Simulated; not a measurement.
# InF6O2, a composed functional: a self-consistent calculation at fixed positions

Program: an electronic-structure code (development build), plane waves with its own PAW datasets. The cell is a known structure type with other elements put in, then strained and with its atoms displaced. It was generated, and needn't be a real material.

## Input

Lengths are in Å, energies in eV and positions fractional. Keys for the starting density, mixing and convergence are left out.

```yaml
crystal:
  lattice:
    - [5.176736, -0.206198, 0.096548]
    - [0.901428, 5.041726, -0.03495]
    - [0.085597, 0.981432, 5.280308]
  atoms:
    - { symbol: In, position: [0.016037, 0.011628, 0.999196] }
    - { symbol: F, position: [0.097593, 0.246209, 0.680228] }
    - { symbol: F, position: [0.922263, 0.767126, 0.336047] }
    - { symbol: O, position: [0.548135, 0.573999, 0.569929] }
    - { symbol: O, position: [0.480764, 0.428339, 0.437191] }
    - { symbol: F, position: [0.216212, 0.698441, 0.919364] }
    - { symbol: F, position: [0.769467, 0.287639, 0.094051] }
    - { symbol: F, position: [0.275432, 0.071929, 0.211091] }
    - { symbol: F, position: [0.699108, 0.92111, 0.792763] }
kpoints:
  mp_grid: { grid: [2, 2, 2], shift: [0, 0, 0] }
magnetization:
  spin_polarized: false
scf:
  occupations: { method: fermi_dirac, width: 0.0259 }
hamiltonian:
  pseudopotentials: { kind: paw }
  xc:
    exchange: pbe
    correlation: pbe
    exx: { coeff: 0.378, omega: 0.22 }
basis:
  ecutwfc: 420
```

## Result

The hybrid ran on the mesh above. Its free energy and density were then corrected to a 4×4×4 mesh, by adding the change that a PBE run showed between the two meshes.

- Free energy: -11565.6109 eV per cell, -1285.0679 eV per atom (its zero depends on the PAW datasets)
- Valence electrons: 67
- k-points at the start of the run: 8
- Spin: not polarised

Electrons near each atom are the smooth valence density's integral over a sphere (radii in Å: In 1.40, F 0.96, O 0.95). The spheres may overlap, only waves up to 11 Å⁻¹ are summed, and the values aren't ionic charges.

| Atom | Electrons |
|---|---|
| In 1 | 12.29 |
| F 2 | 6.68 |
| F 3 | 6.58 |
| O 4 | 5.65 |
| O 5 | 5.66 |
| F 6 | 6.68 |
| F 7 | 6.67 |
| F 8 | 6.68 |
| F 9 | 6.56 |

Long-wave Fourier components of the smooth valence density, as its integral over the cell times exp(-iG·r), in electrons:

| h k l | d, Å | Re | Im |
|---|---|---|---|
| 0 0 1 | 5.288 | 9.27 | 0.11 |
| 1 0 0 | 5.133 | 10.5 | -1.00 |
| 0 1 0 | 4.997 | 9.79 | -0.66 |
| 0 1 1 | 3.995 | 13.5 | -1.77 |
| 1 1 0 | 3.847 | 13.0 | -1.50 |
| 1 0 1 | 3.689 | 12.3 | -2.45 |
| 1 0 -1 | 3.678 | 12.7 | -0.84 |
| 1 -1 0 | 3.362 | 14.2 | -0.89 |
| 0 1 -1 | 3.352 | 16.8 | -0.01 |
| 1 1 1 | 3.334 | 11.3 | -3.30 |
| 1 -1 -1 | 2.998 | 8.20 | 0.61 |
| 1 1 -1 | 2.927 | 10.2 | 1.69 |
| 1 -1 1 | 2.700 | -29.1 | 1.32 |
| 0 0 2 | 2.644 | 1.79 | 0.17 |

This state isn't known to be the ground state.
